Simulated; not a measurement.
# Ag3Er3Ge3, PBE: a self-consistent calculation at fixed positions

Program: an electronic-structure code (development build), plane waves with its own PAW datasets. The cell matches entry 1509304 of the Crystallography Open Database, at 1.048 times its volume per atom.

## Input

Lengths are in Å, energies in eV and positions fractional. Keys for the starting density, mixing and convergence are left out.

```yaml
crystal:
  lattice:
    - [7.17394273, 0.0, 0.0]
    - [-3.58697136, 6.21281275, 0.0]
    - [0.0, 0.0, 4.23800306]
  atoms:
    - { symbol: Ag, position: [0.0, 0.0, 0.0] }
    - { symbol: Ag, position: [0.3333, 0.6667, 0.5] }
    - { symbol: Ag, position: [0.6667, 0.3333, 0.5] }
    - { symbol: Er, position: [0.5856, 0.0, 0.0], spin: 3.0 }
    - { symbol: Er, position: [0.4144, 0.4144, 0.0], spin: -3.0 }
    - { symbol: Er, position: [0.0, 0.5856, 0.0], spin: 3.0 }
    - { symbol: Ge, position: [0.2428, 0.0, 0.5] }
    - { symbol: Ge, position: [0.7572, 0.7572, 0.5] }
    - { symbol: Ge, position: [0.0, 0.2428, 0.5] }
kpoints:
  mp_grid: { grid: [3, 3, 4], shift: [0.0, 0.0, 0.0] }
magnetization:
  spin_polarized: true
scf:
  occupations: { method: cold, width: 0.1845 }
hamiltonian:
  pseudopotentials: { kind: paw }
  xc: pbe
basis:
  ecutwfc: 420
```

## Result

- Free energy: -71921.7210 eV per cell, -7991.3023 eV per atom (its zero depends on the PAW datasets)
- Energy extrapolated to zero smearing: -71921.6663 eV per cell
- Valence electrons: 165
- k-points at the start of the run: 19 (the crystal's symmetry wasn't imposed)
- Spin: collinear
- Total spin moment of the cell: about 2.5 μB

Electrons near each atom are the smooth valence density's integral over a sphere (radii in Å: Ag 1.40, Er 1.40, Ge 1.40). The spheres may overlap, only waves up to 11 Å⁻¹ are summed, and the values aren't ionic charges. The spin moments are the program's own, from other spheres that don't overlap.

| Atom | Electrons | Spin moment, μB |
|---|---|---|
| Ag 1 | 18.24 | 0.00 |
| Ag 2 | 18.21 | 0.00 |
| Ag 3 | 18.21 | 0.00 |
| Er 4 | 19.91 | 2.51 |
| Er 5 | 19.91 | -2.51 |
| Er 6 | 19.91 | 2.51 |
| Ge 7 | 12.88 | 0.01 |
| Ge 8 | 12.88 | -0.01 |
| Ge 9 | 12.88 | 0.00 |

Long-wave Fourier components of the smooth valence density, as its integral over the cell times exp(-iG·r), in electrons:

| h k l | d, Å | Re | Im |
|---|---|---|---|
| 1 0 0 | 6.213 | -0.24 | 0.00 |
| 1 -1 0 | 6.213 | -0.25 | 0.00 |
| 0 1 0 | 6.213 | -0.24 | 0.00 |
| 0 0 1 | 4.238 | 2.52 | 0.00 |
| 2 -1 0 | 3.587 | 12.9 | -10.3 |
| 1 1 0 | 3.587 | 12.9 | 10.3 |
| 1 -2 0 | 3.587 | 12.9 | 10.3 |
| 1 0 1 | 3.501 | 5.07 | 0.00 |
| 1 0 -1 | 3.501 | 5.07 | 0.00 |
| 1 -1 1 | 3.501 | 5.09 | 0.00 |
| 1 -1 -1 | 3.501 | 5.09 | 0.00 |
| 0 1 1 | 3.501 | 5.07 | 0.00 |
| 0 1 -1 | 3.501 | 5.07 | 0.00 |
| 2 0 0 | 3.106 | 18.9 | 0.00 |

This state isn't known to be the ground state. An open f shell has many self-consistent states, and a run often ends in a higher one.
